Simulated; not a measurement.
# Pd5ZnSeNi, PBE +U with spin-orbit coupling: a self-consistent calculation at fixed positions

Program: an electronic-structure code (development build), plane waves with its own PAW datasets. The cell is a crystal's, with a point defect. It was generated, and needn't be a real material.

## Input

Lengths are in Å, energies in eV and positions fractional. Keys for the starting density, mixing and convergence are left out.

```yaml
crystal:
  lattice:
    - [4.153931, 0.093635, -0.0417]
    - [0.093635, 4.000301, 0.058366]
    - [-0.07324, 0.102512, 7.19366]
  atoms:
    - { symbol: Pd, position: [0.514153, 0.987474, 0.760357], spin: 1, spin_axis: [-0.01018, 0.01425, 0.99985] }
    - { symbol: Pd, position: [0.005293, 0.501476, 0.720386], spin: 1, spin_axis: [-0.01018, 0.01425, 0.99985] }
    - { symbol: Pd, position: [0.518046, 0.012633, 0.254267], spin: 1, spin_axis: [-0.01018, 0.01425, 0.99985] }
    - { symbol: Pd, position: [0.988275, 0.501992, 0.27767], spin: 1, spin_axis: [-0.01018, 0.01425, 0.99985] }
    - { symbol: Pd, position: [0.014161, 0.01965, 0.991899], spin: 1, spin_axis: [-0.01018, 0.01425, 0.99985] }
    - { symbol: Zn, position: [0.477671, 0.485544, 0.006502] }
    - { symbol: Se, position: [0.025932, 0.016009, 0.498031] }
    - { symbol: Ni, position: [0.434976, 0.564923, 0.540065], spin: 2, spin_axis: [-0.01018, 0.01425, 0.99985] }
kpoints:
  mp_grid: { grid: [4, 5, 3], shift: [0.0, 0.5, 0.0] }
magnetization:
  noncollinear: true
  spin_orbit: true
scf:
  occupations: { method: fermi_dirac }
hamiltonian:
  pseudopotentials: { kind: paw_fr }
  xc: pbe
  hubbard:
    sites: [{ species: Ni, l: d, u_eff: 5.88 }]
    projectors: all-electron-ortho-atomic
basis:
  ecutwfc: 420
```

## Result

- Free energy: -49501.9310 eV per cell, -6187.7414 eV per atom (its zero depends on the PAW datasets)
- Energy extrapolated to zero smearing: -49501.8791 eV per cell
- Valence electrons: 136
- k-points at the start of the run: 60
- Spin: spinor wavefunctions
- Total spin moment of the cell: about (-0.2, 0.1, -0.1) μB

Electrons near each atom are the smooth valence density's integral over a sphere (radii in Å: Pd 1.40, Zn 1.40, Se 1.40, Ni 1.38). The spheres may overlap, only waves up to 11 Å⁻¹ are summed, and the values aren't ionic charges. The spin moments are the program's own, under a smooth weight round each atom that overlaps its neighbours', so an atom can show some of a neighbour's spin and they needn't add up to the total.

| Atom | Electrons | Spin moment (x, y, z), μB |
|---|---|---|
| Pd 1 | 17.42 | 0.00, 0.01, 0.00 |
| Pd 2 | 17.53 | -0.02, 0.00, -0.01 |
| Pd 3 | 17.32 | 0.00, 0.00, 0.00 |
| Pd 4 | 17.35 | 0.00, 0.00, 0.00 |
| Pd 5 | 17.29 | 0.00, 0.00, 0.00 |
| Zn 6 | 11.28 | 0.00, 0.00, 0.00 |
| Se 7 | 15.23 | 0.00, 0.00, 0.00 |
| Ni 8 | 17.83 | -0.18, 0.14, -0.13 |

Eigenvalues of the Hubbard occupation matrices (spin and orbital together):

- Ni 8 3d: 0.06 0.96 0.96 0.97 0.97 0.98 0.98 0.98 0.98 0.99

Long-wave Fourier components of the smooth valence density, as its integral over the cell times exp(-iG·r), in electrons:

| h k l | d, Å | Re | Im |
|---|---|---|---|
| 0 0 1 | 7.190 | -8.80 | 4.37 |
| 1 0 0 | 4.150 | 2.99 | -7.38 |
| 0 1 0 | 3.996 | 2.71 | 2.47 |
| 1 0 -1 | 3.628 | -3.14 | 7.58 |
| 0 0 2 | 3.595 | -3.80 | -4.11 |
| 1 0 1 | 3.562 | 3.18 | 2.60 |
| 0 1 1 | 3.537 | 6.75 | -9.26 |
| 0 1 -1 | 3.450 | 13.5 | -4.32 |
| 1 1 0 | 2.947 | -2.55 | -1.18 |
| 1 -1 0 | 2.814 | -5.51 | 11.3 |
| 1 0 -2 | 2.746 | 6.67 | -16.4 |
| 1 1 1 | 2.734 | 0.29 | 5.34 |
| 1 1 -1 | 2.721 | -1.75 | -1.00 |
| 0 1 2 | 2.713 | 3.63 | 11.2 |

This state isn't known to be the ground state.
